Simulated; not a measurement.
# IrMn3N, a composed functional +U: a self-consistent calculation at fixed positions

Program: an electronic-structure code (development build), plane waves with its own PAW datasets. The cell is a known structure type with other elements put in, at an estimated volume. It was generated, and needn't be a real material.

## Input

Lengths are in Å, energies in eV and positions fractional. Keys for the starting density, mixing and convergence are left out.

```yaml
crystal:
  lattice:
    - [4.02197405, 0.0, 0.0]
    - [0.0, 4.02197405, 0.0]
    - [0.0, 0.0, 4.02197405]
  atoms:
    - { symbol: Ir, position: [0.0, 0.0, 0.0] }
    - { symbol: Mn, position: [0.0, 0.5, 0.5] }
    - { symbol: Mn, position: [0.5, 0.0, 0.5] }
    - { symbol: Mn, position: [0.5, 0.5, 0.0] }
    - { symbol: "N", position: [0.5, 0.5, 0.5] }
kpoints:
  mp_grid: { grid: [5, 5, 5], shift: [0.5, 0.5, 0.5] }
magnetization:
  spin_polarized: false
scf:
  occupations: { method: fermi_dirac, width: 0.0165 }
  lower_state_search: "off"
hamiltonian:
  pseudopotentials: { kind: paw }
  xc: { exchange: { b88: 0.21, rpbe: 0.79 }, correlation: pbesol }
  hubbard:
    projectors: all-electron-ortho-atomic
    sites: [{ species: Mn, l: d, u_eff: 5.13 }]
basis:
  ecutwfc: 420
```

## Result

- Free energy: -24062.5696 eV per cell, -4812.5139 eV per atom (its zero depends on the PAW datasets)
- Energy extrapolated to zero smearing: -24062.5653 eV per cell
- Valence electrons: 67
- k-points at the start of the run: 10
- Spin: not polarised

Electrons near each atom are the smooth valence density's integral over a sphere (radii in Å: Ir 1.40, Mn 1.40, N 1.02). The spheres may overlap, only waves up to 11 Å⁻¹ are summed, and the values aren't ionic charges.

| Atom | Electrons |
|---|---|
| Ir 1 | 15.84 |
| Mn 2 | 14.66 |
| Mn 3 | 14.66 |
| Mn 4 | 14.66 |
| N 5 | 5.00 |

Eigenvalues of the Hubbard occupation matrices (for one spin):

- Mn 2 3d: 0.31 0.51 0.51 0.60 0.96
- Mn 3 3d: 0.31 0.51 0.51 0.60 0.96
- Mn 4 3d: 0.31 0.51 0.51 0.60 0.96

Long-wave Fourier components of the smooth valence density, as its integral over the cell times exp(-iG·r), in electrons:

| h k l | d, Å | Re | Im |
|---|---|---|---|
| 0 0 1 | 4.022 | -3.41 | 0.00 |
| 0 1 0 | 4.022 | -3.41 | 0.00 |
| 1 0 0 | 4.022 | -3.41 | 0.00 |
| 0 1 1 | 2.844 | 2.51 | 0.00 |
| 0 1 -1 | 2.844 | 2.51 | 0.00 |
| 1 0 1 | 2.844 | 2.51 | 0.00 |
| 1 0 -1 | 2.844 | 2.51 | 0.00 |
| 1 1 0 | 2.844 | 2.51 | 0.00 |
| 1 -1 0 | 2.844 | 2.51 | 0.00 |
| 1 1 1 | 2.322 | 30.4 | 0.00 |
| 1 1 -1 | 2.322 | 30.4 | 0.00 |
| 1 -1 1 | 2.322 | 30.4 | 0.00 |
| 1 -1 -1 | 2.322 | 30.4 | 0.00 |
| 0 0 2 | 2.011 | 30.5 | 0.00 |

A later search on this cell and these settings reached a state 391 meV per atom lower, so the state above isn't the ground state.
